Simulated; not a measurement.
# ZnS, a composed functional: a self-consistent calculation at fixed positions

Program: an electronic-structure code (development build), plane waves with its own PAW datasets. The cell is a known structure type with other elements put in, then strained and with its atoms displaced. It was generated, and needn't be a real material.

## Input

Lengths are in Å, energies in eV and positions fractional. Keys for the starting density, mixing and convergence are left out.

```yaml
crystal:
  lattice:
    - [0.186246, 2.778822, 2.710952]
    - [2.668966, 0.181591, 2.715607]
    - [2.677704, 2.792215, 0.172853]
  atoms:
    - { symbol: Zn, position: [0.956879, 0.068662, 0.961908] }
    - { symbol: S, position: [0.246616, 0.219277, 0.296238] }
kpoints:
  mp_grid: { grid: [6, 6, 6], shift: [0.0, 0.5, 0.5] }
magnetization:
  spin_polarized: false
scf:
  occupations: { method: fermi_dirac, width: 0.1177 }
  lower_state_search: "off"
hamiltonian:
  pseudopotentials: { kind: paw }
  xc: { exchange: { b88: 0.43, rpw86: 0.57 }, correlation: lda }
basis:
  ecutwfc: 420
```

## Result

- Free energy: -4302.1538 eV per cell, -2151.0769 eV per atom (its zero depends on the PAW datasets)
- Energy extrapolated to zero smearing: -4302.1538 eV per cell
- Valence electrons: 18
- k-points at the start of the run: 108
- Spin: not polarised

Electrons near each atom are the smooth valence density's integral over a sphere (radii in Å: Zn 1.40, S 1.32). The spheres may overlap, only waves up to 11 Å⁻¹ are summed, and the values aren't ionic charges.

| Atom | Electrons |
|---|---|
| Zn 1 | 11.86 |
| S 2 | 5.79 |

Long-wave Fourier components of the smooth valence density, as its integral over the cell times exp(-iG·r), in electrons:

| h k l | d, Å | Re | Im |
|---|---|---|---|
| 1 1 1 | 3.248 | 8.99 | 3.79 |
| 0 0 1 | 2.977 | 7.35 | -0.61 |
| 0 1 0 | 2.969 | 8.12 | -6.11 |
| 1 0 0 | 2.953 | 8.10 | -0.44 |
| 1 0 1 | 2.686 | 4.78 | 4.49 |
| 1 1 0 | 2.619 | 5.65 | -1.68 |
| 0 1 1 | 2.571 | 5.59 | -1.26 |
| 2 1 1 | 1.933 | 6.55 | 2.11 |
| 1 1 2 | 1.926 | 6.54 | 1.72 |
| 1 2 1 | 1.897 | 6.40 | -2.06 |
| 0 1 -1 | 1.822 | 5.04 | -3.48 |
| 1 -1 0 | 1.795 | 4.87 | 3.71 |
| 1 0 -1 | 1.778 | 6.13 | 0.30 |
| 2 1 2 | 1.682 | 4.40 | 2.87 |

This state isn't known to be the ground state.
